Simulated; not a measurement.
# MgTl, PBE: a self-consistent calculation at fixed positions

Program: an electronic-structure code (development build), plane waves with its own PAW datasets. The cell matches entry 1523145 of the Crystallography Open Database, at 1.000 times its volume per atom.

## Input

Lengths are in Å, energies in eV and positions fractional. Keys for the starting density, mixing and convergence are left out.

```yaml
crystal:
  lattice:
    - [3.635401, 0.0, 0.0]
    - [0.0, 3.635401, 0.0]
    - [0.0, 0.0, 3.635401]
  atoms:
    - { symbol: Mg, position: [0.0, 0.0, 0.0] }
    - { symbol: Tl, position: [0.5, 0.5, 0.5] }
kpoints:
  mp_grid: { grid: [5, 5, 5], shift: [0.5, 0.5, 0.5] }
magnetization:
  spin_polarized: false
scf:
  occupations: { method: fermi_dirac }
  lower_state_search: "off"
hamiltonian:
  pseudopotentials: { kind: paw }
  xc: pbe
basis:
  ecutwfc: 420
```

## Result

- Free energy: -13368.0600 eV per cell, -6684.0300 eV per atom (its zero depends on the PAW datasets)
- Energy extrapolated to zero smearing: -13368.0382 eV per cell
- Valence electrons: 23
- k-points at the start of the run: 10
- Spin: not polarised

Electrons near each atom are the smooth valence density's integral over a sphere (radii in Å: Mg 1.40, Tl 1.40). The spheres may overlap, only waves up to 11 Å⁻¹ are summed, and the values aren't ionic charges.

| Atom | Electrons |
|---|---|
| Mg 1 | 8.79 |
| Tl 2 | 11.38 |

Long-wave Fourier components of the smooth valence density, as its integral over the cell times exp(-iG·r), in electrons:

| h k l | d, Å | Re | Im |
|---|---|---|---|
| 0 0 1 | 3.635 | -0.67 | 0.00 |
| 0 1 0 | 3.635 | -0.67 | 0.00 |
| 1 0 0 | 3.635 | -0.67 | 0.00 |
| 0 1 1 | 2.571 | 12.2 | 0.00 |
| 0 1 -1 | 2.571 | 12.2 | 0.00 |
| 1 0 1 | 2.571 | 12.2 | 0.00 |
| 1 0 -1 | 2.571 | 12.2 | 0.00 |
| 1 1 0 | 2.571 | 12.2 | 0.00 |
| 1 -1 0 | 2.571 | 12.2 | 0.00 |
| 1 1 1 | 2.099 | 1.80 | 0.00 |
| 1 1 -1 | 2.099 | 1.80 | 0.00 |
| 1 -1 1 | 2.099 | 1.80 | 0.00 |
| 1 -1 -1 | 2.099 | 1.80 | 0.00 |
| 0 0 2 | 1.818 | 8.52 | 0.00 |

This state isn't known to be the ground state.
